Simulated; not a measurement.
# Pd5I2Al, r2SCAN: a self-consistent calculation at fixed positions

Program: an electronic-structure code (development build), plane waves with its own PAW datasets. The cell is strained, with displaced atoms. It was generated, and needn't be a real material.

## Input

Lengths are in Å, energies in eV and positions fractional. Keys for the starting density, mixing and convergence are left out.

```yaml
crystal:
  lattice:
    - [-0.03139, 4.088416, -0.028239]
    - [4.209911, -0.03139, -0.041702]
    - [2.189907, 2.096668, -9.98172]
  atoms:
    - { symbol: Pd, position: [0.994056, 0.989786, 0.00378] }
    - { symbol: I, position: [0.178846, 0.177354, 0.635378] }
    - { symbol: I, position: [0.806336, 0.812431, 0.362316] }
    - { symbol: Pd, position: [0.582608, 0.0997, 0.820636] }
    - { symbol: Pd, position: [0.093924, 0.599745, 0.824669] }
    - { symbol: Pd, position: [0.41528, 0.917589, 0.179886] }
    - { symbol: Pd, position: [0.901537, 0.405241, 0.176365] }
    - { symbol: Al, position: [0.502369, 0.503911, 0.005594] }
kpoints:
  mp_grid: { grid: [5, 5, 2], shift: [0.5, 0.0, 0.0] }
magnetization:
  spin_polarized: false
scf:
  occupations: { method: fermi_dirac }
  lower_state_search: "off"
hamiltonian:
  pseudopotentials: { kind: paw }
  xc: r2scan
basis:
  ecutwfc: 500
```

## Result

- Free energy: -50528.5695 eV per cell, -6316.0712 eV per atom (its zero depends on the PAW datasets)
- Energy extrapolated to zero smearing: -50528.5215 eV per cell
- Valence electrons: 127
- k-points at the start of the run: 26
- Spin: not polarised

Electrons near each atom are the smooth valence density's integral over a sphere (radii in Å: Pd 1.40, I 1.40, Al 1.40). The spheres may overlap, only waves up to 11 Å⁻¹ are summed, and the values aren't ionic charges.

| Atom | Electrons |
|---|---|
| Pd 1 | 17.38 |
| I 2 | 15.10 |
| I 3 | 15.11 |
| Pd 4 | 17.30 |
| Pd 5 | 17.29 |
| Pd 6 | 17.35 |
| Pd 7 | 17.34 |
| Al 8 | 2.04 |

Long-wave Fourier components of the smooth valence density, as its integral over the cell times exp(-iG·r), in electrons:

| h k l | d, Å | Re | Im |
|---|---|---|---|
| 0 0 1 | 9.944 | 29.0 | -0.72 |
| 0 0 2 | 4.972 | -24.5 | -0.72 |
| 0 1 1 | 4.135 | 22.5 | 0.19 |
| 0 1 0 | 4.101 | 23.7 | 0.34 |
| 1 0 1 | 4.015 | 25.2 | 1.00 |
| 1 0 0 | 3.993 | 21.2 | 1.16 |
| 0 1 2 | 3.586 | -12.1 | -0.57 |
| 0 1 -1 | 3.521 | -9.24 | 0.72 |
| 1 0 2 | 3.502 | -6.43 | -1.39 |
| 1 0 -1 | 3.458 | -10.7 | -0.11 |
| 0 0 3 | 3.315 | -17.5 | -0.21 |
| 1 -1 0 | 2.955 | -14.3 | -2.12 |
| 0 1 3 | 2.921 | 26.6 | 1.62 |
| 1 1 1 | 2.910 | -14.1 | 3.76 |

This state isn't known to be the ground state.
